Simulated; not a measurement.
# Si2Os2La, a composed functional: a self-consistent calculation at fixed positions

Program: an electronic-structure code (development build), plane waves with its own PAW datasets. The cell is a crystal's, with a point defect. It was generated, and needn't be a real material.

## Input

Lengths are in Å, energies in eV and positions fractional. Keys for the starting density, mixing and convergence are left out.

```yaml
crystal:
  lattice:
    - [0.001946, 4.255347, -0.003077]
    - [4.205235, 0.001946, 0.011109]
    - [2.090284, 2.132332, -5.030474]
  atoms:
    - { symbol: Si, position: [0.717836, 0.244499, 0.498923] }
    - { symbol: Os, position: [0.274409, 0.734641, 0.514361] }
    - { symbol: Si, position: [0.297003, 0.285679, 0.300294] }
    - { symbol: Os, position: [0.566346, 0.658425, 0.760076] }
    - { symbol: La, position: [0.991299, 0.073888, 0.97954] }
kpoints:
  mp_grid: { grid: [3, 3, 2], shift: [0, 0, 0] }
magnetization:
  spin_polarized: false
scf:
  occupations: { method: fermi_dirac, width: 0.0273 }
hamiltonian:
  pseudopotentials: { kind: paw }
  xc:
    exchange: pbe
    correlation: pbe
    exx: { coeff: 0.453, omega: 0.158 }
basis:
  ecutwfc: 420
```

## Result

The hybrid ran on the mesh above. Its free energy and density were then corrected to a 5×5×4 mesh, by adding the change that a PBE run showed between the two meshes.

- Free energy: -30305.2100 eV per cell, -6061.0420 eV per atom (its zero depends on the PAW datasets)
- Valence electrons: 51
- k-points at the start of the run: 10
- Spin: not polarised

Electrons near each atom are the smooth valence density's integral over a sphere (radii in Å: Si 1.40, Os 1.40, La 1.40). The spheres may overlap, only waves up to 11 Å⁻¹ are summed, and the values aren't ionic charges.

| Atom | Electrons |
|---|---|
| Si 1 | 3.78 |
| Os 2 | 15.52 |
| Si 3 | 4.05 |
| Os 4 | 15.42 |
| La 5 | 8.25 |

Long-wave Fourier components of the smooth valence density, as its integral over the cell times exp(-iG·r), in electrons:

| h k l | d, Å | Re | Im |
|---|---|---|---|
| 0 0 1 | 5.034 | -8.11 | 12.6 |
| 1 0 1 | 3.922 | 2.01 | 1.22 |
| 1 0 0 | 3.918 | -7.28 | -6.37 |
| 0 1 0 | 3.888 | -2.38 | 14.4 |
| 0 1 1 | 3.873 | -6.11 | -15.9 |
| 1 1 1 | 2.993 | 3.53 | 1.68 |
| 1 -1 0 | 2.990 | 2.14 | 8.97 |
| 1 0 2 | 2.637 | 7.55 | -9.47 |
| 1 0 -1 | 2.633 | 6.98 | 14.1 |
| 0 1 -1 | 2.630 | 10.9 | -4.03 |
| 0 1 2 | 2.616 | 7.65 | -0.04 |
| 1 -1 1 | 2.576 | 5.97 | 5.26 |
| 1 1 0 | 2.575 | 11.4 | -8.71 |
| 1 1 2 | 2.569 | 10.8 | 4.95 |

This state isn't known to be the ground state.
